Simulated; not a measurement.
# Ga2CaAl2, r2SCAN: a self-consistent calculation at fixed positions

Program: an electronic-structure code (development build), plane waves with its own PAW datasets. The cell is a slab in vacuum. It was generated, and needn't be a real material.

## Input

Lengths are in Å, energies in eV and positions fractional. Keys for the starting density, mixing and convergence are left out.

```yaml
crystal:
  lattice:
    - [6.351879, 0.0, 0.0]
    - [1.578291, -4.088499, 0.0]
    - [0.0, 0.0, 13.275272]
  atoms:
    - { symbol: Ga, position: [0.120091, 0.361907, 0.141848] }
    - { symbol: Ga, position: [0.717769, 0.623524, 0.078388] }
    - { symbol: Ca, position: [0.785994, 0.107405, 0.256093] }
    - { symbol: Al, position: [0.474845, 0.241237, 0.040542] }
    - { symbol: Al, position: [0.342937, 0.813948, 0.186878] }
kpoints:
  mp_grid: { grid: [3, 5, 1], shift: [0.0, 0.0, 0.0] }
magnetization:
  spin_polarized: false
scf:
  occupations: { method: fermi_dirac }
  lower_state_search: "off"
hamiltonian:
  pseudopotentials: { kind: paw }
  xc: r2scan
basis:
  ecutwfc: 500
```

## Result

- Free energy: -10481.4004 eV per cell, -2096.2801 eV per atom (its zero depends on the PAW datasets)
- Energy extrapolated to zero smearing: -10481.3559 eV per cell
- Valence electrons: 42
- k-points at the start of the run: 8
- Spin: not polarised

Electrons near each atom are the smooth valence density's integral over a sphere (radii in Å: Ga 1.40, Ca 1.40, Al 1.40). The spheres may overlap, only waves up to 11 Å⁻¹ are summed, and the values aren't ionic charges.

| Atom | Electrons |
|---|---|
| Ga 1 | 12.14 |
| Ga 2 | 12.02 |
| Ca 3 | 8.31 |
| Al 4 | 1.89 |
| Al 5 | 1.95 |

Long-wave Fourier components of the smooth valence density, as its integral over the cell times exp(-iG·r), in electrons:

| h k l | d, Å | Re | Im |
|---|---|---|---|
| 0 0 1 | 13.275 | 22.7 | -28.7 |
| 0 0 2 | 6.638 | -4.11 | -23.7 |
| 1 0 0 | 5.926 | 4.97 | 9.25 |
| 1 0 1 | 5.411 | 6.40 | -1.81 |
| 1 0 -1 | 5.411 | -4.13 | 9.70 |
| 0 0 3 | 4.425 | -8.32 | -8.76 |
| 1 0 2 | 4.420 | -4.79 | -3.50 |
| 1 0 -2 | 4.420 | -5.37 | 5.62 |
| 1 1 0 | 4.132 | -10.4 | -5.75 |
| 0 1 0 | 4.088 | -8.48 | -4.92 |
| 1 1 1 | 3.945 | -13.0 | -2.86 |
| 1 1 -1 | 3.945 | -9.99 | -12.8 |
| 0 1 1 | 3.907 | -16.7 | 4.06 |
| 0 1 -1 | 3.907 | -4.34 | -2.26 |

This state isn't known to be the ground state.
